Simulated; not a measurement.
# O2NiK, PBE0: a self-consistent calculation at fixed positions

Program: an electronic-structure code (development build), plane waves with its own PAW datasets. The cell is a known structure type with other elements put in, then strained and with its atoms displaced. It was generated, and needn't be a real material.

## Input

Lengths are in Å, energies in eV and positions fractional. Keys for the starting density, mixing and convergence are left out.

```yaml
crystal:
  lattice:
    - [0.017119, 3.180372, 0.035481]
    - [2.918146, -1.574234, 0.008191]
    - [-0.819191, 1.520995, -5.66305]
  atoms:
    - { symbol: O, position: [0.325852, 0.757189, 0.208353] }
    - { symbol: O, position: [0.64794, 0.208368, 0.802382] }
    - { symbol: Ni, position: [0.100538, 0.947047, 0.000934], spin: 2.0 }
    - { symbol: K, position: [0.467662, 0.504379, 0.522255] }
kpoints:
  mp_grid: { grid: [6, 6, 3], shift: [0, 0, 0] }
magnetization:
  spin_polarized: true
scf:
  occupations: { method: fermi_dirac }
hamiltonian:
  pseudopotentials: { kind: paw }
  xc: pbe0
basis:
  ecutwfc: 420
```

## Result

- Free energy: -8509.4358 eV per cell, -2127.3589 eV per atom (its zero depends on the PAW datasets)
- Energy extrapolated to zero smearing: -8509.4358 eV per cell
- Valence electrons: 39
- k-points at the start of the run: 56
- Spin: collinear
- Total spin moment of the cell: about 3.0 μB

Electrons near each atom are the smooth valence density's integral over a sphere (radii in Å: O 0.95, Ni 1.38, K 1.40). The spheres may overlap, only waves up to 11 Å⁻¹ are summed, and the values aren't ionic charges. The spin moments are the program's own, from other spheres that don't overlap.

| Atom | Electrons | Spin moment, μB |
|---|---|---|
| O 1 | 5.58 | 0.46 |
| O 2 | 5.65 | 0.44 |
| Ni 3 | 17.51 | 1.91 |
| K 4 | 8.04 | 0.01 |

Long-wave Fourier components of the smooth valence density, as its integral over the cell times exp(-iG·r), in electrons:

| h k l | d, Å | Re | Im |
|---|---|---|---|
| 0 0 1 | 5.672 | 12.2 | 0.80 |
| 0 1 0 | 2.892 | 8.79 | 4.53 |
| 0 0 2 | 2.836 | 10.3 | -0.97 |
| 1 0 0 | 2.775 | 1.16 | -8.92 |
| 0 1 -1 | 2.752 | 9.09 | 3.68 |
| 1 -1 1 | 2.732 | 3.48 | -11.0 |
| 1 -1 0 | 2.665 | 3.91 | -9.13 |
| 1 0 1 | 2.657 | 6.60 | -7.62 |
| 0 1 1 | 2.431 | 22.7 | 3.72 |
| 1 0 -1 | 2.356 | 17.9 | -4.99 |
| 1 -1 2 | 2.298 | 17.3 | -10.4 |
| 0 1 -2 | 2.200 | 2.62 | 2.12 |
| 1 -1 -1 | 2.183 | -1.14 | -10.4 |
| 1 0 2 | 2.154 | 5.26 | -6.40 |

This state isn't known to be the ground state.
